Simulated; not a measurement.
# TaCuN2, a composed functional: a self-consistent calculation at fixed positions

Program: an electronic-structure code (development build), plane waves with its own PAW datasets. The cell is strained, with displaced atoms. It was generated, and needn't be a real material.

## Input

Lengths are in Å, energies in eV and positions fractional. Keys for the starting density, mixing and convergence are left out.

```yaml
crystal:
  lattice:
    - [3.163262, -0.017378, -0.020402]
    - [-1.59668, 2.824786, -0.020808]
    - [-0.027782, -1.943761, 5.995788]
  atoms:
    - { symbol: Ta, position: [0.513028, 0.992918, 0.485808] }
    - { symbol: Cu, position: [0.03351, 0.053145, 0.005179], spin: 1.0 }
    - { symbol: "N", position: [0.15269, 0.309071, 0.339038] }
    - { symbol: "N", position: [0.860127, 0.709963, 0.636123] }
kpoints:
  mp_grid: { grid: [4, 4, 2], shift: [0, 0, 0] }
magnetization:
  spin_polarized: true
scf:
  occupations: { method: fermi_dirac }
hamiltonian:
  pseudopotentials: { kind: paw }
  xc:
    exchange: pbe
    correlation: pbe
    exx: { coeff: 0.194, omega: 0.257 }
basis:
  ecutwfc: 420
```

## Result

The hybrid ran on the mesh above. Its free energy and density were then corrected to a 7×7×3 mesh, by adding the change that a PBE run showed between the two meshes.

- Free energy: -17325.3134 eV per cell, -4331.3283 eV per atom (its zero depends on the PAW datasets)
- Valence electrons: 42
- k-points at the start of the run: 20
- Spin: collinear, with every site's spin moment under 0.01 μB

Electrons near each atom are the smooth valence density's integral over a sphere (radii in Å: Ta 1.40, Cu 1.40, N 1.02). The spheres may overlap, only waves up to 11 Å⁻¹ are summed, and the values aren't ionic charges.

| Atom | Electrons |
|---|---|
| Ta 1 | 11.91 |
| Cu 2 | 18.36 |
| N 3 | 5.20 |
| N 4 | 5.10 |

Long-wave Fourier components of the smooth valence density, as its integral over the cell times exp(-iG·r), in electrons:

| h k l | d, Å | Re | Im |
|---|---|---|---|
| 0 0 1 | 5.974 | 1.60 | -1.92 |
| 0 0 2 | 2.987 | 18.8 | -0.14 |
| 0 1 -1 | 2.791 | 13.8 | -4.79 |
| 1 -1 0 | 2.738 | 11.9 | 2.54 |
| 1 0 0 | 2.704 | 11.8 | -2.60 |
| 0 1 0 | 2.669 | 16.6 | -4.15 |
| 1 -1 1 | 2.647 | 21.2 | 1.22 |
| 1 0 -1 | 2.641 | 20.6 | -3.55 |
| 0 1 -2 | 2.408 | 12.9 | -3.09 |
| 1 -1 -1 | 2.357 | 11.8 | 1.31 |
| 1 0 1 | 2.318 | 11.6 | -3.25 |
| 1 0 -2 | 2.203 | 3.54 | 0.22 |
| 1 -1 2 | 2.192 | 3.43 | -0.35 |
| 0 1 1 | 2.191 | 4.61 | -4.99 |

This state isn't known to be the ground state.
